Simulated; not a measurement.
# TbGe2Pd2, a composed functional: a self-consistent calculation at fixed positions

Program: an electronic-structure code (development build), plane waves with its own PAW datasets. The cell is a known structure type with other elements put in, at an estimated volume. It was generated, and needn't be a real material.

## Input

Lengths are in Å, energies in eV and positions fractional. Keys for the starting density, mixing and convergence are left out.

```yaml
crystal:
  lattice:
    - [0.0, 4.174671, 0.0]
    - [4.174671, 0.0, 0.0]
    - [2.087336, 2.087336, -4.985571]
  atoms:
    - { symbol: Tb, position: [0.0, 0.0, 0.0] }
    - { symbol: Ge, position: [0.385, 0.385, 0.23] }
    - { symbol: Ge, position: [0.615, 0.615, 0.77] }
    - { symbol: Pd, position: [0.75, 0.25, 0.5] }
    - { symbol: Pd, position: [0.25, 0.75, 0.5] }
kpoints:
  mp_grid: { grid: [5, 5, 4], shift: [0.5, 0.5, 0.5] }
magnetization:
  spin_polarized: false
scf:
  occupations: { method: fermi_dirac }
  lower_state_search: "off"
hamiltonian:
  pseudopotentials: { kind: paw }
  xc:
    exchange: { pbe: { weight: 1.0, kappa: 0.828, mu: 0.1106 } }
    correlation: pbe
basis:
  ecutwfc: 420
```

## Result

- Free energy: -32064.6861 eV per cell, -6412.9372 eV per atom (its zero depends on the PAW datasets)
- Energy extrapolated to zero smearing: -32064.2460 eV per cell
- Valence electrons: 83
- k-points at the start of the run: 30
- Spin: not polarised

Electrons near each atom are the smooth valence density's integral over a sphere (radii in Å: Tb 1.40, Ge 1.40, Pd 1.40). The spheres may overlap, only waves up to 11 Å⁻¹ are summed, and the values aren't ionic charges.

| Atom | Electrons |
|---|---|
| Tb 1 | 16.86 |
| Ge 2 | 13.39 |
| Ge 3 | 13.39 |
| Pd 4 | 17.59 |
| Pd 5 | 17.59 |

Long-wave Fourier components of the smooth valence density, as its integral over the cell times exp(-iG·r), in electrons:

| h k l | d, Å | Re | Im |
|---|---|---|---|
| 0 0 1 | 4.986 | -12.0 | 0.00 |
| 0 1 0 | 3.851 | -2.73 | 0.00 |
| 0 1 1 | 3.851 | -2.73 | 0.00 |
| 1 0 0 | 3.851 | -2.73 | 0.00 |
| 1 0 1 | 3.851 | -2.73 | 0.00 |
| 1 -1 0 | 2.952 | 7.62 | 0.00 |
| 1 1 1 | 2.952 | 7.62 | 0.00 |
| 0 1 2 | 2.600 | 20.2 | 0.00 |
| 0 1 -1 | 2.600 | 20.2 | 0.00 |
| 1 0 2 | 2.600 | 20.2 | 0.00 |
| 1 0 -1 | 2.600 | 20.2 | 0.00 |
| 1 1 0 | 2.540 | 32.2 | 0.00 |
| 1 1 2 | 2.540 | 32.2 | 0.00 |
| 1 -1 1 | 2.540 | 32.2 | 0.00 |

This state isn't known to be the ground state.
